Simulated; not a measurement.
# W4Ni3Br4, r2SCAN: a self-consistent calculation at fixed positions

Program: an electronic-structure code (development build), plane waves with its own PAW datasets. The cell is a crystal's, with a point defect. It was generated, and needn't be a real material.

## Input

Lengths are in Å, energies in eV and positions fractional. Keys for the starting density, mixing and convergence are left out.

```yaml
crystal:
  lattice:
    - [6.785464, 0.014195, -0.061566]
    - [0.008037, 3.900944, 0.019956]
    - [-0.072058, 0.041251, 8.115481]
  atoms:
    - { symbol: W, position: [0.727266, 0.751952, 0.377067] }
    - { symbol: W, position: [0.786339, 0.237378, 0.890559] }
    - { symbol: W, position: [0.224399, 0.746397, 0.137264] }
    - { symbol: W, position: [0.275483, 0.239782, 0.626872] }
    - { symbol: Ni, position: [0.020267, 0.255229, 0.343488] }
    - { symbol: Ni, position: [0.53037, 0.204229, 0.163362] }
    - { symbol: Ni, position: [0.98776, 0.728744, 0.684105] }
    - { symbol: Br, position: [0.647993, 0.241927, 0.561046] }
    - { symbol: Br, position: [0.85451, 0.698926, 0.067581] }
    - { symbol: Br, position: [0.131005, 0.270235, 0.932739] }
    - { symbol: Br, position: [0.348825, 0.759166, 0.43294] }
kpoints:
  mp_grid: { grid: [3, 5, 3], shift: [0.5, 0.0, 0.0] }
magnetization:
  spin_polarized: false
scf:
  occupations: { method: cold, width: 0.2114 }
  lower_state_search: "off"
hamiltonian:
  pseudopotentials: { kind: paw }
  xc: r2scan
basis:
  ecutwfc: 500
```

## Result

- Free energy: -70278.4262 eV per cell, -6388.9478 eV per atom (its zero depends on the PAW datasets)
- Energy extrapolated to zero smearing: -70278.4385 eV per cell
- Valence electrons: 138
- k-points at the start of the run: 23
- Spin: not polarised

Electrons near each atom are the smooth valence density's integral over a sphere (radii in Å: W 1.40, Ni 1.38, Br 1.40). The spheres may overlap, only waves up to 11 Å⁻¹ are summed, and the values aren't ionic charges.

| Atom | Electrons |
|---|---|
| W 1 | 12.29 |
| W 2 | 12.47 |
| W 3 | 12.24 |
| W 4 | 12.24 |
| Ni 5 | 17.34 |
| Ni 6 | 17.34 |
| Ni 7 | 17.33 |
| Br 8 | 6.40 |
| Br 9 | 6.54 |
| Br 10 | 6.49 |
| Br 11 | 6.44 |

Long-wave Fourier components of the smooth valence density, as its integral over the cell times exp(-iG·r), in electrons:

| h k l | d, Å | Re | Im |
|---|---|---|---|
| 0 0 1 | 8.114 | -7.56 | -14.9 |
| 1 0 0 | 6.785 | 18.8 | 2.50 |
| 1 0 -1 | 5.252 | -6.96 | -11.9 |
| 1 0 1 | 5.159 | -6.91 | 18.9 |
| 0 0 2 | 4.057 | -11.6 | -10.6 |
| 0 1 0 | 3.901 | 1.69 | -14.7 |
| 0 1 1 | 3.530 | -6.40 | -10.1 |
| 1 0 -2 | 3.510 | 11.9 | -13.8 |
| 0 1 -1 | 3.502 | 9.23 | -2.44 |
| 1 0 2 | 3.455 | -28.6 | 18.3 |
| 2 0 0 | 3.392 | 7.45 | -5.52 |
| 1 1 0 | 3.388 | -7.49 | 13.2 |
| 1 -1 0 | 3.375 | -7.52 | -12.2 |
| 2 0 -1 | 3.150 | 6.91 | 7.67 |

This state isn't known to be the ground state.
